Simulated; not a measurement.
# Zr3In, PBE: a self-consistent calculation at fixed positions

Program: an electronic-structure code (development build), plane waves with its own PAW datasets. The cell is disordered. It was generated, and needn't be a real material.

## Input

Lengths are in Å, energies in eV and positions fractional. Keys for the starting density, mixing and convergence are left out.

```yaml
crystal:
  lattice:
    - [5.183208, 0.372925, -0.031892]
    - [0.531949, 3.73307, 0.605799]
    - [0.218927, 0.970557, 5.315539]
  atoms:
    - { symbol: Zr, position: [0.074624, 0.790839, 0.642495] }
    - { symbol: Zr, position: [0.521436, 0.107442, 0.759447] }
    - { symbol: Zr, position: [0.269062, 0.479414, 0.207455] }
    - { symbol: In, position: [0.674522, 0.821953, 0.297876] }
kpoints:
  mp_grid: { grid: [4, 5, 4], shift: [0.5, 0.0, 0.0] }
magnetization:
  spin_polarized: false
scf:
  occupations: { method: fermi_dirac }
  lower_state_search: "off"
hamiltonian:
  pseudopotentials: { kind: paw }
  xc: pbe
basis:
  ecutwfc: 420
```

## Result

- Free energy: -18147.7812 eV per cell, -4536.9453 eV per atom (its zero depends on the PAW datasets)
- Energy extrapolated to zero smearing: -18147.6920 eV per cell
- Valence electrons: 49
- k-points at the start of the run: 40
- Spin: not polarised

Electrons near each atom are the smooth valence density's integral over a sphere (radii in Å: Zr 1.40, In 1.40). The spheres may overlap, only waves up to 11 Å⁻¹ are summed, and the values aren't ionic charges.

| Atom | Electrons |
|---|---|
| Zr 1 | 10.11 |
| Zr 2 | 10.09 |
| Zr 3 | 10.10 |
| In 4 | 11.74 |

Long-wave Fourier components of the smooth valence density, as its integral over the cell times exp(-iG·r), in electrons:

| h k l | d, Å | Re | Im |
|---|---|---|---|
| 0 0 1 | 5.090 | -5.89 | -2.60 |
| 1 0 0 | 5.081 | -6.83 | -2.66 |
| 1 0 -1 | 3.642 | -5.75 | -4.65 |
| 1 0 1 | 3.552 | -1.16 | 0.47 |
| 0 1 0 | 3.520 | 4.07 | 9.20 |
| 0 1 1 | 3.494 | 1.94 | 2.83 |
| 1 1 0 | 3.218 | -8.26 | 15.6 |
| 1 1 1 | 3.167 | -2.74 | 5.45 |
| 1 -1 -1 | 2.658 | -16.7 | 12.8 |
| 1 -1 0 | 2.651 | -0.05 | 2.77 |
| 0 0 2 | 2.545 | -15.0 | -2.91 |
| 2 0 0 | 2.541 | -1.11 | -9.00 |
| 0 1 -1 | 2.526 | -6.80 | -11.3 |
| 0 1 2 | 2.497 | -0.96 | 0.85 |

This state isn't known to be the ground state.
